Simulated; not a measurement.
# Co2O6BaPr, BLYP +U: a self-consistent calculation at fixed positions

Program: an electronic-structure code (development build), plane waves with its own PAW datasets. The cell is a slab in vacuum. It was generated, and needn't be a real material.

## Input

Lengths are in Å, energies in eV and positions fractional. Keys for the starting density, mixing and convergence are left out.

```yaml
crystal:
  lattice:
    - [3.941165, 0.0, 0.0]
    - [0.064281, -3.810026, 0.0]
    - [0.0, 0.0, 17.746218]
  atoms:
    - { symbol: Co, position: [0.511565, 0.516599, 0.280417] }
    - { symbol: Co, position: [0.504322, 0.537779, 0.056359] }
    - { symbol: O, position: [0.956833, 0.516502, 0.253252] }
    - { symbol: O, position: [0.45256, 0.997883, 0.263912] }
    - { symbol: O, position: [0.954897, 0.481013, 0.073102] }
    - { symbol: O, position: [0.480776, 0.994434, 0.078935] }
    - { symbol: Ba, position: [0.013825, 0.000141, 0.159041] }
    - { symbol: Pr, position: [0.997992, 0.995238, 0.386046] }
    - { symbol: O, position: [0.506427, 0.503825, 0.157563] }
    - { symbol: O, position: [0.507857, 0.492777, 0.378843] }
kpoints:
  mp_grid: { grid: [5, 5, 1], shift: [0.0, 0.5, 0.0] }
magnetization:
  spin_polarized: false
scf:
  occupations: { method: fermi_dirac }
hamiltonian:
  pseudopotentials: { kind: paw }
  xc: blyp
  hubbard:
    projectors: all-electron-ortho-atomic
    sites:
      - { species: Co, l: d, u: 5.85, j: 0.83 }
      - { species: Pr, l: f, u: 7.41, j: 0.56 }
basis:
  ecutwfc: 420
```

## Result

- Free energy: -26595.3144 eV per cell, -2659.5314 eV per atom (its zero depends on the PAW datasets)
- Energy extrapolated to zero smearing: -26595.1976 eV per cell
- Valence electrons: 93
- k-points at the start of the run: 13
- Spin: not polarised

Electrons near each atom are the smooth valence density's integral over a sphere (radii in Å: Co 1.39, O 0.95, Ba 1.40, Pr 1.40). The spheres may overlap, only waves up to 11 Å⁻¹ are summed, and the values aren't ionic charges.

| Atom | Electrons |
|---|---|
| Co 1 | 17.79 |
| Co 2 | 17.55 |
| O 3 | 5.63 |
| O 4 | 5.64 |
| O 5 | 5.62 |
| O 6 | 5.66 |
| Ba 7 | 7.65 |
| Pr 8 | 10.17 |
| O 9 | 5.63 |
| O 10 | 5.67 |

Eigenvalues of the Hubbard occupation matrices (for one spin):

- Co 1 3d: 0.34 0.38 0.98 0.98 0.99
- Co 2 3d: 0.37 0.40 0.94 0.99 0.99
- Pr 8 4f: 0.00 0.01 0.01 0.01 0.02 0.02 0.99

Long-wave Fourier components of the smooth valence density, as its integral over the cell times exp(-iG·r), in electrons:

| h k l | d, Å | Re | Im |
|---|---|---|---|
| 0 0 1 | 17.746 | 17.3 | -65.2 |
| 0 0 2 | 8.873 | -11.8 | -8.95 |
| 0 0 3 | 5.915 | 15.6 | -15.1 |
| 0 0 4 | 4.437 | -1.50 | -25.4 |
| 1 0 0 | 3.941 | -25.3 | 2.19 |
| 1 0 1 | 3.847 | -10.3 | 17.7 |
| 1 0 -1 | 3.847 | -13.1 | -16.5 |
| 0 1 0 | 3.810 | -24.6 | 4.90 |
| 0 1 1 | 3.725 | -8.84 | 18.9 |
| 0 1 -1 | 3.725 | -14.8 | -14.1 |
| 1 0 2 | 3.601 | 3.20 | 5.60 |
| 1 0 -2 | 3.601 | 2.90 | -5.38 |
| 0 0 5 | 3.549 | -10.7 | -21.7 |
| 0 1 2 | 3.501 | 4.23 | 6.10 |

This state isn't known to be the ground state.
